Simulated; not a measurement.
# Mg2Cu4Sn2S8, r2SCAN: a self-consistent calculation at fixed positions

Program: an electronic-structure code (development build), plane waves with its own PAW datasets. The cell is a known structure type with other elements put in, at an estimated volume. It was generated, and needn't be a real material.

## Input

Lengths are in Å, energies in eV and positions fractional. Keys for the starting density, mixing and convergence are left out.

```yaml
crystal:
  lattice:
    - [7.90117, 0.0, 0.0]
    - [0.0, 6.739476, 0.0]
    - [0.0, 0.0, 6.439484]
  atoms:
    - { symbol: Mg, position: [0.0, 0.6609, 0.4996] }
    - { symbol: Mg, position: [0.5, 0.3391, 0.9996] }
    - { symbol: Cu, position: [0.25186, 0.17587, 0.49469] }
    - { symbol: Cu, position: [0.24814, 0.82413, 0.99469] }
    - { symbol: Cu, position: [0.74814, 0.17587, 0.49469] }
    - { symbol: Cu, position: [0.75186, 0.82413, 0.99469] }
    - { symbol: Sn, position: [0.0, 0.32461, 0.0008] }
    - { symbol: Sn, position: [0.5, 0.67539, 0.5008] }
    - { symbol: S, position: [0.2345, 0.1606, 0.1266] }
    - { symbol: S, position: [0.2655, 0.8394, 0.6266] }
    - { symbol: S, position: [0.7655, 0.1606, 0.1266] }
    - { symbol: S, position: [0.7345, 0.8394, 0.6266] }
    - { symbol: S, position: [0.0, 0.3117, 0.6455] }
    - { symbol: S, position: [0.5, 0.6883, 0.1455] }
    - { symbol: S, position: [0.0, 0.6487, 0.1116] }
    - { symbol: S, position: [0.5, 0.3513, 0.6116] }
kpoints:
  mp_grid: { grid: [3, 3, 3], shift: [0.0, 0.5, 0.5] }
magnetization:
  spin_polarized: false
scf:
  occupations: { method: fermi_dirac }
  lower_state_search: "off"
hamiltonian:
  pseudopotentials: { kind: paw }
  xc: r2scan
basis:
  ecutwfc: 500
```

## Result

- Free energy: -49711.8596 eV per cell, -3106.9912 eV per atom (its zero depends on the PAW datasets)
- Energy extrapolated to zero smearing: -49711.8596 eV per cell
- Valence electrons: 172
- k-points at the start of the run: 8
- Spin: not polarised

Electrons near each atom are the smooth valence density's integral over a sphere (radii in Å: Mg 1.40, Cu 1.40, Sn 1.40, S 1.32). The spheres may overlap, only waves up to 11 Å⁻¹ are summed, and the values aren't ionic charges.

| Atom | Electrons |
|---|---|
| Mg 1 | 8.88 |
| Mg 2 | 8.88 |
| Cu 3 | 18.48 |
| Cu 4 | 18.48 |
| Cu 5 | 18.48 |
| Cu 6 | 18.48 |
| Sn 7 | 12.64 |
| Sn 8 | 12.64 |
| S 9 | 5.49 |
| S 10 | 5.49 |
| S 11 | 5.49 |
| S 12 | 5.49 |
| S 13 | 5.51 |
| S 14 | 5.51 |
| S 15 | 5.52 |
| S 16 | 5.52 |

Long-wave Fourier components of the smooth valence density, as its integral over the cell times exp(-iG·r), in electrons:

| h k l | d, Å | Re | Im |
|---|---|---|---|
| 0 1 0 | 6.739 | 12.5 | 0.00 |
| 1 1 0 | 5.128 | 0.00 | -7.42 |
| 1 -1 0 | 5.128 | 0.00 | 7.42 |
| 1 0 1 | 4.992 | 8.61 | -0.06 |
| 1 0 -1 | 4.992 | 8.61 | 0.06 |
| 0 1 1 | 4.656 | -1.65 | 27.1 |
| 0 1 -1 | 4.656 | 1.65 | 27.1 |
| 1 1 1 | 4.011 | -1.39 | 0.11 |
| 1 1 -1 | 4.011 | -1.39 | -0.11 |
| 1 -1 1 | 4.011 | -1.39 | 0.11 |
| 1 -1 -1 | 4.011 | -1.39 | -0.11 |
| 2 0 0 | 3.951 | -29.2 | 0.00 |
| 2 1 0 | 3.408 | -56.5 | 0.00 |
| 2 -1 0 | 3.408 | -56.5 | 0.00 |

This state isn't known to be the ground state.
